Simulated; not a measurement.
# Rb2Al2Re12, r2SCAN: a self-consistent calculation at fixed positions

Program: an electronic-structure code (development build), plane waves with its own PAW datasets. The cell is a known structure type with other elements put in, at an estimated volume. It was generated, and needn't be a real material.

## Input

Lengths are in Å, energies in eV and positions fractional. Keys for the starting density, mixing and convergence are left out.

```yaml
crystal:
  lattice:
    - [4.105327, 6.133787, 0.0]
    - [4.105327, -6.133787, 0.0]
    - [0.0, 0.0, -5.979027]
  atoms:
    - { symbol: Rb, position: [0.25, 0.75, 0.5468] }
    - { symbol: Rb, position: [0.75, 0.25, 0.4532] }
    - { symbol: Al, position: [0.5, 0.0, 0.0] }
    - { symbol: Al, position: [0.0, 0.5, 0.0] }
    - { symbol: Re, position: [0.4294, 0.5706, 0.8541] }
    - { symbol: Re, position: [0.0706, 0.9294, 0.8541] }
    - { symbol: Re, position: [0.5706, 0.4294, 0.1459] }
    - { symbol: Re, position: [0.9294, 0.0706, 0.1459] }
    - { symbol: Re, position: [0.6855, 0.9263, 0.7524] }
    - { symbol: Re, position: [0.8145, 0.5737, 0.7524] }
    - { symbol: Re, position: [0.9263, 0.6855, 0.2476] }
    - { symbol: Re, position: [0.5737, 0.8145, 0.2476] }
    - { symbol: Re, position: [0.3145, 0.0737, 0.2476] }
    - { symbol: Re, position: [0.1855, 0.4263, 0.2476] }
    - { symbol: Re, position: [0.0737, 0.3145, 0.7524] }
    - { symbol: Re, position: [0.4263, 0.1855, 0.7524] }
kpoints:
  mp_grid: { grid: [3, 3, 3], shift: [0.5, 0.5, 0.0] }
magnetization:
  spin_polarized: false
scf:
  occupations: { method: cold, width: 0.0736 }
  lower_state_search: "off"
hamiltonian:
  pseudopotentials: { kind: paw }
  xc: r2scan
basis:
  ecutwfc: 500
```

## Result

- Free energy: -138174.3510 eV per cell, -8635.8969 eV per atom (its zero depends on the PAW datasets)
- Energy extrapolated to zero smearing: -138174.3524 eV per cell
- Valence electrons: 204
- k-points at the start of the run: 8
- Spin: not polarised

Electrons near each atom are the smooth valence density's integral over a sphere (radii in Å: Rb 1.40, Al 1.40, Re 1.40). The spheres may overlap, only waves up to 11 Å⁻¹ are summed, and the values aren't ionic charges.

| Atom | Electrons |
|---|---|
| Rb 1 | 7.86 |
| Rb 2 | 7.86 |
| Al 3 | 3.82 |
| Al 4 | 3.82 |
| Re 5 | 13.65 |
| Re 6 | 13.65 |
| Re 7 | 13.65 |
| Re 8 | 13.65 |
| Re 9 | 13.62 |
| Re 10 | 13.62 |
| Re 11 | 13.62 |
| Re 12 | 13.62 |
| Re 13 | 13.62 |
| Re 14 | 13.62 |
| Re 15 | 13.62 |
| Re 16 | 13.62 |

Long-wave Fourier components of the smooth valence density, as its integral over the cell times exp(-iG·r), in electrons:

| h k l | d, Å | Re | Im |
|---|---|---|---|
| 1 -1 0 | 6.134 | 19.6 | 0.00 |
| 0 0 1 | 5.979 | 23.0 | 0.00 |
| 0 1 1 | 4.497 | 2.45 | 0.00 |
| 0 1 -1 | 4.497 | -2.45 | 0.00 |
| 1 0 1 | 4.497 | -2.45 | 0.00 |
| 1 0 -1 | 4.497 | 2.45 | 0.00 |
| 1 -1 1 | 4.282 | 25.4 | 0.00 |
| 1 -1 -1 | 4.282 | 25.4 | 0.00 |
| 1 1 0 | 4.105 | -14.7 | 0.00 |
| 0 2 0 | 3.412 | 12.6 | 0.00 |
| 2 0 0 | 3.412 | 12.6 | 0.00 |
| 1 1 1 | 3.384 | 10.6 | 0.00 |
| 1 1 -1 | 3.384 | 10.6 | 0.00 |
| 1 -2 1 | 3.122 | 5.93 | 0.00 |

This state isn't known to be the ground state.
